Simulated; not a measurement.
# Zr2LuGe2, r2SCAN with spin-orbit coupling: a self-consistent calculation at fixed positions

Program: an electronic-structure code (development build), plane waves with its own PAW datasets. The cell is a known structure type with other elements put in, at an estimated volume. It was generated, and needn't be a real material.

## Input

Lengths are in Å, energies in eV and positions fractional. Keys for the starting density, mixing and convergence are left out.

```yaml
crystal:
  lattice:
    - [4.294131, 0.0, 0.0]
    - [-2.147066, 3.718831, 0.0]
    - [0.0, 0.0, 6.828288]
  atoms:
    - { symbol: Zr, position: [0.3333, 0.6667, 0.6415] }
    - { symbol: Zr, position: [0.6667, 0.3333, 0.3585] }
    - { symbol: Lu, position: [0.0, 0.0, 0.0] }
    - { symbol: Ge, position: [0.3333, 0.6667, 0.25137] }
    - { symbol: Ge, position: [0.6667, 0.3333, 0.74863] }
kpoints:
  mp_grid: { grid: [5, 5, 3], shift: [0.0, 0.0, 0.0] }
magnetization:
  noncollinear: true
  spin_orbit: true
scf:
  occupations: { method: fermi_dirac }
hamiltonian:
  pseudopotentials: { kind: paw_fr }
  xc: r2scan
basis:
  ecutwfc: 500
```

## Result

- Free energy: -31701.4857 eV per cell, -6340.2971 eV per atom (its zero depends on the PAW datasets)
- Energy extrapolated to zero smearing: -31701.4146 eV per cell
- Valence electrons: 77
- k-points at the start of the run: 24
- Spin: spinor wavefunctions, with every site's spin moment under 0.01 μB

Electrons near each atom are the smooth valence density's integral over a sphere (radii in Å: Zr 1.40, Lu 1.40, Ge 1.40). The spheres may overlap, only waves up to 11 Å⁻¹ are summed, and the values aren't ionic charges.

| Atom | Electrons |
|---|---|
| Zr 1 | 10.26 |
| Zr 2 | 10.26 |
| Lu 3 | 22.77 |
| Ge 4 | 13.45 |
| Ge 5 | 13.45 |

Long-wave Fourier components of the smooth valence density, as its integral over the cell times exp(-iG·r), in electrons:

| h k l | d, Å | Re | Im |
|---|---|---|---|
| 0 0 1 | 6.828 | 9.65 | 0.00 |
| 1 0 0 | 3.719 | 0.87 | 0.00 |
| 0 1 0 | 3.719 | 0.87 | 0.00 |
| 1 -1 0 | 3.719 | 0.85 | 0.00 |
| 0 0 2 | 3.414 | -5.34 | 0.00 |
| 1 0 1 | 3.266 | 13.1 | 0.00 |
| 1 0 -1 | 3.266 | 31.2 | 0.00 |
| 0 1 1 | 3.266 | 31.2 | 0.00 |
| 0 1 -1 | 3.266 | 13.1 | 0.00 |
| 1 -1 1 | 3.266 | 31.2 | 0.00 |
| 1 -1 -1 | 3.266 | 13.1 | 0.00 |
| 0 1 2 | 2.515 | 32.6 | 0.00 |
| 0 1 -2 | 2.515 | 17.3 | 0.00 |
| 1 0 2 | 2.515 | 17.3 | 0.00 |

A later search on this cell and these settings reached a state 6.1 meV per atom lower, so the state above isn't the ground state.
